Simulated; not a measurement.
# Ho2C4, PBE: a self-consistent calculation at fixed positions

Program: an electronic-structure code (development build), plane waves with its own PAW datasets. The cell is a slab in vacuum. It was generated, and needn't be a real material.

## Input

Lengths are in Å, energies in eV and positions fractional. Keys for the starting density, mixing and convergence are left out.

```yaml
crystal:
  lattice:
    - [3.581376, 0.0, 0.0]
    - [-1.788881, -3.510863, 0.0]
    - [0.0, 0.0, 18.22342]
  atoms:
    - { symbol: Ho, position: [0.048102, 0.901317, 0.031551] }
    - { symbol: Ho, position: [0.317906, 0.428047, 0.201222] }
    - { symbol: C, position: [0.763283, 0.328648, 0.100975] }
    - { symbol: C, position: [0.011622, 0.827425, 0.268473] }
    - { symbol: C, position: [0.601179, 0.00939, 0.136238] }
    - { symbol: C, position: [0.858372, 0.532297, 0.303072] }
kpoints:
  mp_grid: { grid: [6, 5, 1], shift: [0.0, 0.5, 0.0] }
magnetization:
  spin_polarized: false
scf:
  occupations: { method: fermi_dirac }
  lower_state_search: "off"
hamiltonian:
  pseudopotentials: { kind: paw }
  xc: pbe
basis:
  ecutwfc: 420
```

## Result

- Free energy: -23634.2986 eV per cell, -3939.0498 eV per atom (its zero depends on the PAW datasets)
- Energy extrapolated to zero smearing: -23633.6553 eV per cell
- Valence electrons: 58
- k-points at the start of the run: 16
- Spin: not polarised

Electrons near each atom are the smooth valence density's integral over a sphere (radii in Å: Ho 1.40, C 1.06). The spheres may overlap, only waves up to 11 Å⁻¹ are summed, and the values aren't ionic charges.

| Atom | Electrons |
|---|---|
| Ho 1 | 18.99 |
| Ho 2 | 19.03 |
| C 3 | 4.28 |
| C 4 | 4.33 |
| C 5 | 4.26 |
| C 6 | 4.19 |

Long-wave Fourier components of the smooth valence density, as the integral over the cell of the density times exp(-iG·r), in electrons:

| h k l | d, Å | Re | Im |
|---|---|---|---|
| 0 0 1 | 18.223 | 30.4 | -36.8 |
| 0 0 2 | 9.112 | -4.04 | -23.1 |
| 0 0 3 | 6.074 | 0.64 | 0.61 |
| 0 0 4 | 4.556 | 15.3 | -1.77 |
| 0 0 5 | 3.645 | 15.3 | -12.9 |
| 0 1 0 | 3.511 | -1.22 | 2.57 |
| 0 1 1 | 3.447 | 6.05 | 14.2 |
| 0 1 -1 | 3.447 | 12.1 | -6.09 |
| 0 1 2 | 3.276 | 17.9 | 9.82 |
| 0 1 -2 | 3.276 | 24.6 | 9.16 |
| 1 0 0 | 3.191 | 9.90 | -11.2 |
| 1 -1 0 | 3.190 | 14.8 | -6.43 |
| 1 0 1 | 3.143 | 0.74 | -5.18 |
| 1 0 -1 | 3.143 | 18.2 | -5.89 |

This state isn't known to be the ground state. Spin polarisation was switched off, and a magnetic state may lie much lower.
